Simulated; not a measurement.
# Ru4As8, r2SCAN: a self-consistent calculation at fixed positions

Program: an electronic-structure code (development build), plane waves with its own PAW datasets. The cell is a slab in vacuum. It was generated, and needn't be a real material.

## Input

Lengths are in Å, energies in eV and positions fractional. Keys for the starting density, mixing and convergence are left out.

```yaml
crystal:
  lattice:
    - [6.318789, 0.0, 0.0]
    - [0.071184, -5.49949, 0.0]
    - [0.0, 0.0, 21.87181386]
  atoms:
    - { symbol: Ru, position: [0.995692, 0.002074, 0.45653431] }
    - { symbol: Ru, position: [0.011405, 0.031398, 0.59543042] }
    - { symbol: Ru, position: [0.508937, 0.505058, 0.39287454] }
    - { symbol: Ru, position: [0.525431, 0.505878, 0.53695462] }
    - { symbol: As, position: [0.386431, 0.151783, 0.46276818] }
    - { symbol: As, position: [0.371906, 0.188461, 0.61137197] }
    - { symbol: As, position: [0.647486, 0.839519, 0.45924204] }
    - { symbol: As, position: [0.619162, 0.85299, 0.6005314] }
    - { symbol: As, position: [0.141712, 0.652628, 0.38862803] }
    - { symbol: As, position: [0.168028, 0.674074, 0.53391495] }
    - { symbol: As, position: [0.854042, 0.295774, 0.38997018] }
    - { symbol: As, position: [0.842286, 0.33549, 0.53678144] }
kpoints:
  mp_grid: { grid: [3, 4, 1], shift: [0.5, 0.0, 0.0] }
magnetization:
  spin_polarized: false
scf:
  occupations: { method: gaussian, width: 0.0157 }
  lower_state_search: "off"
hamiltonian:
  pseudopotentials: { kind: paw }
  xc: r2scan
efield:
  axis: 3
  dipole_correction: true
basis:
  ecutwfc: 500
```

## Result

- Free energy: -62475.7263 eV per cell, -5206.3105 eV per atom (its zero depends on the PAW datasets)
- Energy extrapolated to zero smearing: -62475.7255 eV per cell
- Valence electrons: 184
- k-points at the start of the run: 7
- Spin: not polarised

Electrons near each atom are the smooth valence density's integral over a sphere (radii in Å: Ru 1.40, As 1.40). The spheres may overlap, only waves up to 11 Å⁻¹ are summed, and the values aren't ionic charges.

| Atom | Electrons |
|---|---|
| Ru 1 | 15.25 |
| Ru 2 | 15.06 |
| Ru 3 | 15.04 |
| Ru 4 | 15.45 |
| As 5 | 14.07 |
| As 6 | 14.06 |
| As 7 | 14.27 |
| As 8 | 14.02 |
| As 9 | 13.92 |
| As 10 | 14.01 |
| As 11 | 14.08 |
| As 12 | 14.36 |

Long-wave Fourier components of the smooth valence density, as its integral over the cell times exp(-iG·r), in electrons:

| h k l | d, Å | Re | Im |
|---|---|---|---|
| 0 0 1 | 21.872 | -160 | -2.93 |
| 0 0 2 | 10.936 | 99.4 | 3.37 |
| 0 0 3 | 7.291 | -28.8 | -0.70 |
| 1 0 0 | 6.318 | -6.61 | 3.58 |
| 1 0 1 | 6.070 | 7.78 | -9.23 |
| 1 0 -1 | 6.070 | 3.55 | 1.53 |
| 0 1 0 | 5.500 | 3.16 | -4.68 |
| 1 0 2 | 5.471 | -6.29 | 11.4 |
| 1 0 -2 | 5.471 | -0.44 | -2.84 |
| 0 0 4 | 5.468 | -24.2 | -3.43 |
| 0 1 1 | 5.333 | -0.87 | 20.7 |
| 0 1 -1 | 5.333 | -6.03 | -14.5 |
| 0 1 2 | 4.913 | 0.26 | -22.0 |
| 0 1 -2 | 4.913 | 7.27 | 23.3 |

This state isn't known to be the ground state.
